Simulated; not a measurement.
# LiFN2H6, PBE: a self-consistent calculation at fixed positions

Program: an electronic-structure code (development build), plane waves with its own PAW datasets. The system is an isolated atom, molecule or cluster in a periodic box.

## Input

Lengths are in Å, energies in eV and positions fractional. Keys for the starting density, mixing and convergence are left out.

```yaml
crystal:
  lattice:
    - [11.652811, 0.0, 0.0]
    - [0.0, 11.221677, 0.0]
    - [0.0, 0.0, 10.723337]
  atoms:
    - { symbol: Li, position: [0.539088385, 0.48942072, 0.413059431] }
    - { symbol: F, position: [0.603153897, 0.336695929, 0.421841042] }
    - { symbol: "N", position: [0.578063556, 0.572905819, 0.564772463] }
    - { symbol: H, position: [0.54798307, 0.531223644, 0.647656972] }
    - { symbol: H, position: [0.675761256, 0.591504915, 0.576662791] }
    - { symbol: H, position: [0.545192526, 0.663304071, 0.570818041] }
    - { symbol: "N", position: [0.374241124, 0.468999853, 0.41598769] }
    - { symbol: H, position: [0.331942987, 0.424753811, 0.487719624] }
    - { symbol: H, position: [0.324238744, 0.551377259, 0.415783215] }
    - { symbol: H, position: [0.340293665, 0.422170732, 0.352343028] }
kpoints:
  mp_grid: { grid: [1, 1, 1], shift: [0.0, 0.0, 0.0] }
magnetization:
  spin_polarized: false
scf:
  occupations: { method: fermi_dirac }
  lower_state_search: "off"
hamiltonian:
  pseudopotentials: { kind: paw }
  xc: pbe
basis:
  ecutwfc: 420
```

## Result

- Free energy: -1879.0275 eV per cell, -187.9027 eV per atom (its zero depends on the PAW datasets)
- Energy extrapolated to zero smearing: -1879.0275 eV per cell
- Valence electrons: 26
- k-points at the start of the run: 1
- Spin: not polarised

Electrons near each atom are the smooth valence density's integral over a sphere (radii in Å: Li 1.40, F 0.96, N 1.02, H 0.66). The spheres may overlap, only waves up to 11 Å⁻¹ are summed, and the values aren't ionic charges.

| Atom | Electrons |
|---|---|
| Li 1 | 3.55 |
| F 2 | 6.64 |
| N 3 | 5.23 |
| H 4 | 0.87 |
| H 5 | 0.73 |
| H 6 | 0.85 |
| N 7 | 5.46 |
| H 8 | 0.92 |
| H 9 | 0.84 |
| H 10 | 1.11 |

Long-wave Fourier components of the smooth valence density, as its integral over the cell times exp(-iG·r), in electrons:

| h k l | d, Å | Re | Im |
|---|---|---|---|
| 1 0 0 | 11.653 | -19.8 | 3.02 |
| 0 1 0 | 11.222 | -20.2 | -4.54 |
| 0 0 1 | 10.723 | -21.9 | -5.14 |
| 1 1 0 | 8.083 | 16.5 | 2.62 |
| 1 -1 0 | 8.083 | 14.2 | -3.75 |
| 1 0 1 | 7.891 | 14.8 | 0.68 |
| 1 0 -1 | 7.891 | 18.6 | -6.24 |
| 0 1 1 | 7.753 | 11.7 | 7.42 |
| 0 1 -1 | 7.753 | 22.2 | 0.14 |
| 1 1 1 | 6.455 | -7.33 | -6.34 |
| 1 1 -1 | 6.455 | -20.5 | 2.35 |
| 1 -1 1 | 6.455 | -13.5 | 2.93 |
| 1 -1 -1 | 6.455 | -10.3 | 3.68 |
| 2 0 0 | 5.826 | 6.27 | -6.59 |

This state isn't known to be the ground state.
